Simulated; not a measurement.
# Th4As4, a composed functional: a self-consistent calculation at fixed positions

Program: an electronic-structure code (development build), plane waves with its own PAW datasets. The cell is disordered. It was generated, and needn't be a real material.

## Input

Lengths are in Å, energies in eV and positions fractional. Keys for the starting density, mixing and convergence are left out.

```yaml
crystal:
  lattice:
    - [5.772908, -0.829964, 0.507214]
    - [-0.392021, 5.565446, -0.373219]
    - [-1.201287, -0.050225, 7.261409]
  atoms:
    - { symbol: Th, position: [0.268362, 0.7347, 0.706142] }
    - { symbol: Th, position: [0.335651, 0.220608, 0.436172] }
    - { symbol: Th, position: [0.767161, 0.84112, 0.457201] }
    - { symbol: Th, position: [0.24322, 0.669538, 0.16226] }
    - { symbol: As, position: [0.822398, 0.355491, 0.626059] }
    - { symbol: As, position: [0.756064, 0.734209, 0.86849] }
    - { symbol: As, position: [0.768272, 0.372497, 0.235311] }
    - { symbol: As, position: [0.960047, 0.051236, 0.115533] }
kpoints:
  mp_grid: { grid: [3, 4, 3], shift: [0.5, 0.0, 0.0] }
magnetization:
  spin_polarized: false
scf:
  occupations: { method: fermi_dirac, width: 0.0873 }
  lower_state_search: "off"
hamiltonian:
  pseudopotentials: { kind: paw }
  xc: { exchange: r2scan, correlation: pbe }
basis:
  ecutwfc: 500
```

## Result

- Free energy: -72427.2427 eV per cell, -9053.4053 eV per atom (its zero depends on the PAW datasets)
- Energy extrapolated to zero smearing: -72427.1482 eV per cell
- Valence electrons: 108
- k-points at the start of the run: 19
- Spin: not polarised

Electrons near each atom are the smooth valence density's integral over a sphere (radii in Å: Th 1.40, As 1.40). The spheres may overlap, only waves up to 11 Å⁻¹ are summed, and the values aren't ionic charges.

| Atom | Electrons |
|---|---|
| Th 1 | 8.58 |
| Th 2 | 8.63 |
| Th 3 | 8.61 |
| Th 4 | 8.55 |
| As 5 | 14.13 |
| As 6 | 14.06 |
| As 7 | 14.13 |
| As 8 | 14.24 |

Long-wave Fourier components of the smooth valence density, as its integral over the cell times exp(-iG·r), in electrons:

| h k l | d, Å | Re | Im |
|---|---|---|---|
| 0 0 1 | 7.317 | -4.62 | -8.21 |
| 1 0 0 | 5.693 | 16.6 | 25.9 |
| 0 1 0 | 5.442 | -4.86 | 3.30 |
| 1 0 -1 | 4.703 | 11.4 | 6.09 |
| 0 1 -1 | 4.543 | 22.2 | 18.1 |
| 1 -1 0 | 4.458 | -0.81 | -2.12 |
| 1 0 1 | 4.309 | 5.77 | -3.50 |
| 0 1 1 | 4.210 | -9.29 | 7.97 |
| 1 -1 -1 | 3.816 | 12.1 | 7.55 |
| 1 -1 1 | 3.798 | 12.3 | 5.65 |
| 0 0 2 | 3.658 | -9.31 | -14.1 |
| 1 1 0 | 3.560 | 12.8 | -12.5 |
| 1 1 -1 | 3.346 | 4.13 | 16.7 |
| 1 0 -2 | 3.212 | 1.01 | 11.7 |

This state isn't known to be the ground state.
